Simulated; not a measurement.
# Zr2Al4C5, r2SCAN: a self-consistent calculation at fixed positions

Program: an electronic-structure code (development build), plane waves with its own PAW datasets. The cell is strained, with displaced atoms. It was generated, and needn't be a real material.

## Input

Lengths are in Å, energies in eV and positions fractional. Keys for the starting density, mixing and convergence are left out.

```yaml
crystal:
  lattice:
    - [3.377261, -0.008393, 0.012156]
    - [-1.695899, 2.937297, -0.034815]
    - [-1.641101, 0.845543, 14.023326]
  atoms:
    - { symbol: Zr, position: [0.622226, 0.374109, 0.88854] }
    - { symbol: Al, position: [0.174933, 0.811385, 0.525711] }
    - { symbol: Al, position: [0.361666, 0.664582, 0.056548] }
    - { symbol: C, position: [0.008607, 0.006748, 0.996277] }
    - { symbol: C, position: [0.253783, 0.727669, 0.801495] }
    - { symbol: Al, position: [0.055628, 0.896657, 0.208674] }
    - { symbol: Zr, position: [0.893184, 0.107349, 0.69367] }
    - { symbol: C, position: [0.525127, 0.46797, 0.592623] }
    - { symbol: C, position: [0.396234, 0.591327, 0.195455] }
    - { symbol: Al, position: [0.444745, 0.51583, 0.354064] }
    - { symbol: C, position: [0.118259, 0.820106, 0.389682] }
kpoints:
  mp_grid: { grid: [6, 6, 2], shift: [0.0, 0.5, 0.5] }
magnetization:
  spin_polarized: false
scf:
  occupations: { method: gaussian, width: 0.0242 }
  lower_state_search: "off"
hamiltonian:
  pseudopotentials: { kind: paw }
  xc: r2scan
basis:
  ecutwfc: 500
```

## Result

- Free energy: -11814.9646 eV per cell, -1074.0877 eV per atom (its zero depends on the PAW datasets)
- Energy extrapolated to zero smearing: -11814.9638 eV per cell
- Valence electrons: 56
- k-points at the start of the run: 36
- Spin: not polarised

Electrons near each atom are the smooth valence density's integral over a sphere (radii in Å: Zr 1.40, Al 1.40, C 1.06). The spheres may overlap, only waves up to 11 Å⁻¹ are summed, and the values aren't ionic charges.

| Atom | Electrons |
|---|---|
| Zr 1 | 10.15 |
| Al 2 | 2.61 |
| Al 3 | 2.70 |
| C 4 | 3.84 |
| C 5 | 3.84 |
| Al 6 | 2.86 |
| Zr 7 | 10.04 |
| C 8 | 3.83 |
| C 9 | 4.13 |
| Al 10 | 2.73 |
| C 11 | 4.01 |

Long-wave Fourier components of the smooth valence density, as the integral over the cell of the density times exp(-iG·r), in electrons:

| h k l | d, Å | Re | Im |
|---|---|---|---|
| 0 0 1 | 14.037 | 3.89 | 12.6 |
| 0 0 2 | 7.018 | -4.79 | 2.71 |
| 0 0 3 | 4.679 | 2.81 | 3.48 |
| 0 0 4 | 3.509 | -5.56 | 7.68 |
| 0 1 0 | 2.929 | -1.05 | -1.08 |
| 1 -1 -1 | 2.923 | 0.94 | -1.81 |
| 1 0 0 | 2.913 | 0.08 | 1.14 |
| 1 -1 0 | 2.911 | 3.95 | -0.70 |
| 0 1 1 | 2.897 | 5.14 | -0.65 |
| 1 0 -1 | 2.894 | 4.09 | 0.46 |
| 0 1 -1 | 2.839 | -8.56 | -3.39 |
| 1 -1 -2 | 2.814 | -8.59 | -2.72 |
| 1 0 1 | 2.812 | -8.63 | 2.35 |
| 0 0 5 | 2.807 | 1.27 | -1.04 |

This state isn't known to be the ground state.
